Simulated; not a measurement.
# SeIr5, PBE: a self-consistent calculation at fixed positions

Program: an electronic-structure code (development build), plane waves with its own PAW datasets. The cell is a known structure type with other elements put in, then strained and with its atoms displaced. It was generated, and needn't be a real material.

## Input

Lengths are in Å, energies in eV and positions fractional. Keys for the starting density, mixing and convergence are left out.

```yaml
crystal:
  lattice:
    - [2.70499, 4.683751, -0.003151]
    - [-2.722773, 4.694018, -0.026071]
    - [0.017843, -0.013134, 4.155054]
  atoms:
    - { symbol: Se, position: [0.996286, 0.997585, 0.021163] }
    - { symbol: Ir, position: [0.333414, 0.317275, 0.999395] }
    - { symbol: Ir, position: [0.650073, 0.674826, 0.016042] }
    - { symbol: Ir, position: [0.482296, 0.527652, 0.489323] }
    - { symbol: Ir, position: [0.487174, 0.001664, 0.531269] }
    - { symbol: Ir, position: [0.015779, 0.471619, 0.520375] }
kpoints:
  mp_grid: { grid: [4, 4, 4], shift: [0.0, 0.5, 0.0] }
magnetization:
  spin_polarized: false
scf:
  occupations: { method: fermi_dirac }
  lower_state_search: "off"
hamiltonian:
  pseudopotentials: { kind: paw }
  xc: pbe
basis:
  ecutwfc: 420
```

## Result

- Free energy: -65140.1541 eV per cell, -10856.6923 eV per atom (its zero depends on the PAW datasets)
- Energy extrapolated to zero smearing: -65139.9994 eV per cell
- Valence electrons: 101
- k-points at the start of the run: 32
- Spin: not polarised

Electrons near each atom are the smooth valence density's integral over a sphere (radii in Å: Se 1.40, Ir 1.40). The spheres may overlap, only waves up to 11 Å⁻¹ are summed, and the values aren't ionic charges.

| Atom | Electrons |
|---|---|
| Se 1 | 14.55 |
| Ir 2 | 16.12 |
| Ir 3 | 16.07 |
| Ir 4 | 16.10 |
| Ir 5 | 16.20 |
| Ir 6 | 16.08 |

Long-wave Fourier components of the smooth valence density, as its integral over the cell times exp(-iG·r), in electrons:

| h k l | d, Å | Re | Im |
|---|---|---|---|
| 0 1 0 | 4.705 | -11.3 | -0.29 |
| 1 0 0 | 4.690 | -14.6 | -4.35 |
| 1 1 0 | 4.689 | -13.9 | -3.39 |
| 0 0 1 | 4.155 | 0.25 | 0.34 |
| 0 1 -1 | 3.131 | 10.7 | -0.35 |
| 1 1 -1 | 3.119 | 10.9 | 6.82 |
| 1 0 1 | 3.116 | 10.9 | 1.72 |
| 1 0 -1 | 3.103 | 8.66 | 3.48 |
| 1 1 1 | 3.100 | 9.48 | -3.20 |
| 0 1 1 | 3.098 | 13.4 | 0.44 |
| 1 -1 0 | 2.714 | 18.7 | 4.70 |
| 1 2 0 | 2.713 | 18.7 | 6.17 |
| 2 1 0 | 2.704 | 18.5 | 4.09 |
| 0 2 0 | 2.353 | 21.0 | -0.28 |

This state isn't known to be the ground state.
